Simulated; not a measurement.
# Cr2O2Se4Sm2, r2SCAN: a self-consistent calculation at fixed positions

Program: an electronic-structure code (development build), plane waves with its own PAW datasets. The cell is a known structure type with other elements put in, then strained and with its atoms displaced. It was generated, and needn't be a real material.

## Input

Lengths are in Å, energies in eV and positions fractional. Keys for the starting density, mixing and convergence are left out.

```yaml
crystal:
  lattice:
    - [-0.001831, 0.032662, 3.935864]
    - [0.079625, -8.401259, -0.070232]
    - [6.120577, -0.019978, 1.965082]
  atoms:
    - { symbol: Cr, position: [0.467867, 0.501122, 0.020945] }
    - { symbol: Cr, position: [0.004708, 0.999892, 0.96535] }
    - { symbol: O, position: [0.870539, 0.918189, 0.310479] }
    - { symbol: O, position: [0.139325, 0.078239, 0.670159] }
    - { symbol: Se, position: [0.590313, 0.831217, 0.914638] }
    - { symbol: Se, position: [0.469036, 0.192263, 0.090229] }
    - { symbol: Sm, position: [0.298446, 0.824594, 0.45259] }
    - { symbol: Sm, position: [0.725633, 0.190673, 0.527359] }
    - { symbol: Se, position: [0.849149, 0.504217, 0.261348] }
    - { symbol: Se, position: [0.132297, 0.493341, 0.728959] }
kpoints:
  mp_grid: { grid: [5, 2, 3], shift: [0.5, 0.0, 0.5] }
magnetization:
  spin_polarized: false
scf:
  occupations: { method: gaussian, width: 0.0329 }
  lower_state_search: standard
hamiltonian:
  pseudopotentials: { kind: paw }
  xc: r2scan
basis:
  ecutwfc: 500
```

## Result

- Free energy: -46330.1129 eV per cell, -4633.0113 eV per atom (its zero depends on the PAW datasets)
- Energy extrapolated to zero smearing: -46330.1079 eV per cell
- Valence electrons: 136
- k-points at the start of the run: 16
- Spin: not polarised

Electrons near each atom are the smooth valence density's integral over a sphere (radii in Å: Cr 1.40, O 0.95, Se 1.40, Sm 1.40). The spheres may overlap, only waves up to 11 Å⁻¹ are summed, and the values aren't ionic charges.

| Atom | Electrons |
|---|---|
| Cr 1 | 13.12 |
| Cr 2 | 13.53 |
| O 3 | 5.67 |
| O 4 | 5.71 |
| Se 5 | 15.17 |
| Se 6 | 15.06 |
| Sm 7 | 13.65 |
| Sm 8 | 13.61 |
| Se 9 | 15.07 |
| Se 10 | 14.99 |

Long-wave Fourier components of the smooth valence density, as its integral over the cell times exp(-iG·r), in electrons:

| h k l | d, Å | Re | Im |
|---|---|---|---|
| 0 1 0 | 8.400 | 4.44 | -1.52 |
| 0 0 1 | 6.121 | 15.6 | -1.34 |
| 0 1 1 | 4.984 | -3.43 | 4.46 |
| 0 1 -1 | 4.911 | 0.88 | -3.21 |
| 0 2 0 | 4.200 | 22.4 | 4.32 |
| 1 0 0 | 3.747 | -4.70 | 2.89 |
| 1 0 1 | 3.746 | -2.69 | 7.81 |
| 0 2 1 | 3.488 | 15.0 | 4.14 |
| 1 -1 0 | 3.449 | -5.53 | 1.38 |
| 0 2 -1 | 3.438 | 15.1 | -1.61 |
| 1 -1 1 | 3.435 | 5.99 | 3.54 |
| 1 1 1 | 3.407 | -12.2 | 4.04 |
| 1 1 0 | 3.396 | 5.27 | 3.24 |
| 0 0 2 | 3.060 | 15.9 | 1.23 |

This state isn't known to be the ground state.
